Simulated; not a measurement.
# Ni2As2Tm, PBE: a self-consistent calculation at fixed positions

Program: an electronic-structure code (development build), plane waves with its own PAW datasets. The cell is a known structure type with other elements put in, then strained and with its atoms displaced. It was generated, and needn't be a real material.

## Input

Lengths are in Å, energies in eV and positions fractional. Keys for the starting density, mixing and convergence are left out.

```yaml
crystal:
  lattice:
    - [-0.042035, 3.93252, -0.035694]
    - [3.983798, -0.042035, 0.067526]
    - [1.888659, 1.988704, -4.795403]
  atoms:
    - { symbol: Ni, position: [0.724882, 0.246852, 0.496818] }
    - { symbol: Ni, position: [0.22552, 0.734063, 0.516362] }
    - { symbol: As, position: [0.379831, 0.374812, 0.262401] }
    - { symbol: As, position: [0.595467, 0.614392, 0.762608] }
    - { symbol: Tm, position: [0.028866, 0.107454, 0.961929] }
kpoints:
  mp_grid: { grid: [5, 5, 4], shift: [0.0, 0.0, 0.0] }
magnetization:
  spin_polarized: false
scf:
  occupations: { method: gaussian, width: 0.1197 }
  lower_state_search: "off"
hamiltonian:
  pseudopotentials: { kind: paw }
  xc: pbe
basis:
  ecutwfc: 420
```

## Result

- Free energy: -34305.5953 eV per cell, -6861.1191 eV per atom (its zero depends on the PAW datasets)
- Energy extrapolated to zero smearing: -34305.5368 eV per cell
- Valence electrons: 89
- k-points at the start of the run: 51
- Spin: not polarised

Electrons near each atom are the smooth valence density's integral over a sphere (radii in Å: Ni 1.38, As 1.40, Tm 1.40). The spheres may overlap, only waves up to 11 Å⁻¹ are summed, and the values aren't ionic charges.

| Atom | Electrons |
|---|---|
| Ni 1 | 18.13 |
| Ni 2 | 18.11 |
| As 3 | 14.63 |
| As 4 | 14.65 |
| Tm 5 | 21.07 |

Long-wave Fourier components of the smooth valence density, as its integral over the cell times exp(-iG·r), in electrons:

| h k l | d, Å | Re | Im |
|---|---|---|---|
| 0 0 1 | 4.809 | -13.1 | 5.93 |
| 0 1 0 | 3.723 | -4.06 | -11.7 |
| 1 0 1 | 3.662 | 5.22 | 1.22 |
| 0 1 1 | 3.635 | -0.18 | -6.75 |
| 1 0 0 | 3.617 | -0.36 | -4.53 |
| 1 -1 0 | 2.827 | 6.26 | 5.54 |
| 1 1 1 | 2.769 | 5.21 | -12.7 |
| 0 1 -1 | 2.539 | 23.3 | -9.62 |
| 1 0 2 | 2.506 | 24.0 | 2.79 |
| 1 -1 1 | 2.477 | 33.4 | 10.7 |
| 1 0 -1 | 2.463 | 21.9 | -4.26 |
| 0 1 2 | 2.457 | 28.1 | -4.32 |
| 1 1 0 | 2.411 | 34.8 | -4.82 |
| 0 0 2 | 2.404 | 18.9 | 7.00 |

This state isn't known to be the ground state.
